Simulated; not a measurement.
# Ti3Pd5, a composed functional: a self-consistent calculation at fixed positions

Program: an electronic-structure code (development build), plane waves with its own PAW datasets. The cell is strained, with displaced atoms. It was generated, and needn't be a real material.

## Input

Lengths are in Å, energies in eV and positions fractional. Keys for the starting density, mixing and convergence are left out.

```yaml
crystal:
  lattice:
    - [3.234922, -0.002492, -0.001102]
    - [-0.002492, 3.286389, 0.008575]
    - [-0.003861, 0.030053, 11.374351]
  atoms:
    - { symbol: Ti, position: [0.487518, 0.496706, 0.125169] }
    - { symbol: Ti, position: [0.504272, 0.511248, 0.874364] }
    - { symbol: Pd, position: [0.015182, 0.998844, 0.250946] }
    - { symbol: Pd, position: [0.987069, 0.021392, 0.752751] }
    - { symbol: Pd, position: [0.003965, 0.00605, 0.997065] }
    - { symbol: Pd, position: [0.501143, 0.503582, 0.373605] }
    - { symbol: Pd, position: [0.515726, 0.503154, 0.622909] }
    - { symbol: Ti, position: [0.008162, 0.008493, 0.501192] }
kpoints:
  mp_grid: { grid: [6, 6, 2], shift: [0.5, 0.0, 0.5] }
magnetization:
  spin_polarized: false
scf:
  occupations: { method: methfessel_paxton, width: 0.0697 }
  lower_state_search: "off"
hamiltonian:
  pseudopotentials: { kind: paw }
  xc: { exchange: { rpw86: 0.29, pbe: 0.71 }, correlation: lda }
basis:
  ecutwfc: 420
```

## Result

- Free energy: -42778.1705 eV per cell, -5347.2713 eV per atom (its zero depends on the PAW datasets)
- Energy extrapolated to zero smearing: -42778.1701 eV per cell
- Valence electrons: 126
- k-points at the start of the run: 36
- Spin: not polarised

Electrons near each atom are the smooth valence density's integral over a sphere (radii in Å: Ti 1.40, Pd 1.40). The spheres may overlap, only waves up to 11 Å⁻¹ are summed, and the values aren't ionic charges.

| Atom | Electrons |
|---|---|
| Ti 1 | 10.96 |
| Ti 2 | 11.01 |
| Pd 3 | 17.51 |
| Pd 4 | 17.52 |
| Pd 5 | 17.58 |
| Pd 6 | 17.52 |
| Pd 7 | 17.51 |
| Ti 8 | 10.94 |

Long-wave Fourier components of the smooth valence density, as its integral over the cell times exp(-iG·r), in electrons:

| h k l | d, Å | Re | Im |
|---|---|---|---|
| 0 0 1 | 11.374 | -2.36 | 0.16 |
| 0 0 2 | 5.687 | -5.60 | 1.17 |
| 0 0 3 | 3.791 | 11.4 | 1.54 |
| 0 1 0 | 3.286 | 4.54 | -1.56 |
| 1 0 0 | 3.235 | 4.57 | 0.03 |
| 0 1 1 | 3.162 | 12.5 | 0.17 |
| 0 1 -1 | 3.153 | 9.99 | -0.54 |
| 1 0 -1 | 3.112 | 14.6 | -1.57 |
| 1 0 1 | 3.111 | 7.67 | -0.59 |
| 0 1 2 | 2.852 | -4.81 | 1.45 |
| 0 0 4 | 2.844 | 4.20 | -1.49 |
| 0 1 -2 | 2.839 | -3.59 | -0.21 |
| 1 0 -2 | 2.813 | -4.44 | -1.18 |
| 1 0 2 | 2.811 | -3.90 | 0.29 |

This state isn't known to be the ground state.
